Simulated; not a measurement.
# SnCoS4Cu2, PBE: a self-consistent calculation at fixed positions

Program: an electronic-structure code (development build), plane waves with its own PAW datasets. The cell is disordered. It was generated, and needn't be a real material.

## Input

Lengths are in Å, energies in eV and positions fractional. Keys for the starting density, mixing and convergence are left out.

```yaml
crystal:
  lattice:
    - [4.467269, 0.379034, 0.418491]
    - [0.557794, 6.193234, -0.00033]
    - [-0.15896, -0.641823, 5.901337]
  atoms:
    - { symbol: Sn, position: [0.099207, 0.345776, 0.260046] }
    - { symbol: Co, position: [0.984732, 0.928045, 0.406814] }
    - { symbol: S, position: [0.789683, 0.535305, 0.762158] }
    - { symbol: S, position: [0.644089, 0.246503, 0.998694] }
    - { symbol: S, position: [0.335769, 0.370281, 0.676374] }
    - { symbol: S, position: [0.969462, 0.865684, 0.955132] }
    - { symbol: Cu, position: [0.555293, 0.676404, 0.202917] }
    - { symbol: Cu, position: [0.462696, 0.931761, 0.70638] }
kpoints:
  mp_grid: { grid: [4, 3, 3], shift: [0.5, 0.0, 0.5] }
magnetization:
  spin_polarized: false
scf:
  occupations: { method: fermi_dirac }
  lower_state_search: "off"
hamiltonian:
  pseudopotentials: { kind: paw }
  xc: pbe
basis:
  ecutwfc: 420
```

## Result

- Free energy: -28002.6368 eV per cell, -3500.3296 eV per atom (its zero depends on the PAW datasets)
- Energy extrapolated to zero smearing: -28002.4734 eV per cell
- Valence electrons: 93
- k-points at the start of the run: 18
- Spin: not polarised

Electrons near each atom are the smooth valence density's integral over a sphere (radii in Å: Sn 1.40, Co 1.39, S 1.32, Cu 1.40). The spheres may overlap, only waves up to 11 Å⁻¹ are summed, and the values aren't ionic charges.

| Atom | Electrons |
|---|---|
| Sn 1 | 12.06 |
| Co 2 | 15.95 |
| S 3 | 5.13 |
| S 4 | 5.18 |
| S 5 | 5.15 |
| S 6 | 5.07 |
| Cu 7 | 18.09 |
| Cu 8 | 18.10 |

Long-wave Fourier components of the smooth valence density, as its integral over the cell times exp(-iG·r), in electrons:

| h k l | d, Å | Re | Im |
|---|---|---|---|
| 0 1 0 | 6.079 | 10.8 | 16.5 |
| 0 0 1 | 5.885 | -5.75 | -9.83 |
| 0 1 -1 | 4.512 | -16.6 | -16.7 |
| 1 0 0 | 4.422 | -8.34 | 1.40 |
| 0 1 1 | 3.992 | -9.48 | 12.4 |
| 1 1 0 | 3.929 | -6.02 | -16.2 |
| 1 0 1 | 3.674 | -6.95 | -8.91 |
| 1 0 -1 | 3.410 | -13.0 | 21.2 |
| 1 -1 0 | 3.304 | 11.4 | 11.6 |
| 1 1 -1 | 3.283 | 4.16 | 8.26 |
| 1 1 1 | 3.252 | -6.28 | -17.2 |
| 1 -1 1 | 3.046 | 11.0 | -26.1 |
| 0 2 0 | 3.039 | 4.87 | 20.9 |
| 0 0 2 | 2.942 | -26.7 | -3.31 |

This state isn't known to be the ground state.
